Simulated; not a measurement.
# Ca3N7Ag2, PBE: a self-consistent calculation at fixed positions

Program: an electronic-structure code (development build), plane waves with its own PAW datasets. The cell is a known structure type with other elements put in, at an estimated volume. It was generated, and needn't be a real material.

## Input

Lengths are in Å, energies in eV and positions fractional. Keys for the starting density, mixing and convergence are left out.

```yaml
crystal:
  lattice:
    - [2.619943, 4.537868, 0.0]
    - [-2.619943, 4.537868, 0.0]
    - [0.0, -3.025245, 8.334284]
  atoms:
    - { symbol: Ca, position: [0.1429, 0.1429, 0.4287] }
    - { symbol: Ca, position: [0.8571, 0.8571, 0.5713] }
    - { symbol: "N", position: [0.581, 0.581, 0.254] }
    - { symbol: "N", position: [0.092, 0.581, 0.254] }
    - { symbol: "N", position: [0.581, 0.092, 0.254] }
    - { symbol: "N", position: [0.908, 0.419, 0.746] }
    - { symbol: "N", position: [0.419, 0.419, 0.746] }
    - { symbol: "N", position: [0.419, 0.908, 0.746] }
    - { symbol: "N", position: [0.5, 0.5, 0.5] }
    - { symbol: Ca, position: [0.0, 0.0, 0.0] }
    - { symbol: Ag, position: [0.3356, 0.3356, 0.0068] }
    - { symbol: Ag, position: [0.6644, 0.6644, 0.9932] }
kpoints:
  mp_grid: { grid: [4, 4, 2], shift: [0.0, 0.0, 0.5] }
magnetization:
  spin_polarized: false
scf:
  occupations: { method: fermi_dirac, width: 0.0243 }
  lower_state_search: "off"
hamiltonian:
  pseudopotentials: { kind: paw }
  xc: pbe
basis:
  ecutwfc: 420
```

## Result

- Free energy: -23299.4123 eV per cell, -1941.6177 eV per atom (its zero depends on the PAW datasets)
- Energy extrapolated to zero smearing: -23299.4022 eV per cell
- Valence electrons: 103
- k-points at the start of the run: 10
- Spin: not polarised

Electrons near each atom are the smooth valence density's integral over a sphere (radii in Å: Ca 1.40, N 1.02, Ag 1.40). The spheres may overlap, only waves up to 11 Å⁻¹ are summed, and the values aren't ionic charges.

| Atom | Electrons |
|---|---|
| Ca 1 | 8.28 |
| Ca 2 | 8.28 |
| N 3 | 4.23 |
| N 4 | 4.23 |
| N 5 | 4.23 |
| N 6 | 4.23 |
| N 7 | 4.23 |
| N 8 | 4.23 |
| N 9 | 4.19 |
| Ca 10 | 8.34 |
| Ag 11 | 17.95 |
| Ag 12 | 17.95 |

Long-wave Fourier components of the smooth valence density, as its integral over the cell times exp(-iG·r), in electrons:

| h k l | d, Å | Re | Im |
|---|---|---|---|
| 0 0 1 | 8.334 | 23.0 | 0.00 |
| 0 1 0 | 4.465 | -11.6 | 0.00 |
| 1 0 0 | 4.465 | -11.6 | 0.00 |
| 1 1 -1 | 4.465 | -11.6 | 0.00 |
| 0 1 -1 | 4.266 | -9.92 | 0.00 |
| 1 0 -1 | 4.266 | -9.92 | 0.00 |
| 1 1 0 | 4.266 | -9.93 | 0.00 |
| 0 0 2 | 4.167 | 25.4 | 0.00 |
| 0 1 1 | 3.672 | -13.5 | 0.00 |
| 1 0 1 | 3.672 | -13.5 | 0.00 |
| 1 1 -2 | 3.672 | -13.5 | 0.00 |
| 0 1 -2 | 3.361 | -5.48 | 0.00 |
| 1 0 -2 | 3.361 | -5.48 | 0.00 |
| 1 1 1 | 3.361 | -5.48 | 0.00 |

This state isn't known to be the ground state.
